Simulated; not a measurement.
# LuS, Hartree-Fock: a self-consistent calculation at fixed positions

Program: an electronic-structure code (development build), plane waves with its own PAW datasets. The cell matches entry 1538174 of the Crystallography Open Database, at 0.971 times its volume per atom.

## Input

Lengths are in Å, energies in eV and positions fractional. Keys for the starting density, mixing and convergence are left out.

```yaml
crystal:
  lattice:
    - [0.0, 2.635773, 2.635773]
    - [2.635773, 0.0, 2.635773]
    - [2.635773, 2.635773, 0.0]
  atoms:
    - { symbol: Lu, position: [0.0, 0.0, 0.0] }
    - { symbol: S, position: [0.5, 0.5, 0.5] }
kpoints:
  mp_grid: { grid: [4, 4, 4], shift: [0, 0, 0] }
magnetization:
  spin_polarized: false
scf:
  occupations: { method: fermi_dirac }
hamiltonian:
  pseudopotentials: { kind: paw }
  xc: hf
basis:
  ecutwfc: 420
```

## Result

The hybrid ran on the mesh above. Its free energy and density were then corrected to a 6×6×6 mesh, by adding the change that a PBE run showed between the two meshes.

- Free energy: -15499.5590 eV per cell, -7749.7795 eV per atom (its zero depends on the PAW datasets)
- Valence electrons: 31
- k-points at the start of the run: 8
- Spin: not polarised

Electrons near each atom are the smooth valence density's integral over a sphere (radii in Å: Lu 1.40, S 1.32). The spheres may overlap, only waves up to 11 Å⁻¹ are summed, and the values aren't ionic charges.

| Atom | Electrons |
|---|---|
| Lu 1 | 23.00 |
| S 2 | 5.78 |

Long-wave Fourier components of the smooth valence density, as its integral over the cell times exp(-iG·r), in electrons:

| h k l | d, Å | Re | Im |
|---|---|---|---|
| 0 0 1 | 3.043 | 14.5 | 0.00 |
| 0 1 0 | 3.043 | 14.5 | 0.00 |
| 1 0 0 | 3.043 | 14.5 | 0.00 |
| 1 1 1 | 3.043 | 14.5 | 0.00 |
| 0 1 1 | 2.636 | 17.9 | 0.00 |
| 1 0 1 | 2.636 | 17.9 | 0.00 |
| 1 1 0 | 2.636 | 17.9 | 0.00 |
| 0 1 -1 | 1.864 | 12.2 | 0.00 |
| 1 0 -1 | 1.864 | 12.2 | 0.00 |
| 1 1 2 | 1.864 | 12.2 | 0.00 |
| 1 2 1 | 1.864 | 12.2 | 0.00 |
| 1 -1 0 | 1.864 | 12.2 | 0.00 |
| 2 1 1 | 1.864 | 12.2 | 0.00 |
| 0 1 2 | 1.589 | 9.41 | 0.00 |

This state isn't known to be the ground state.
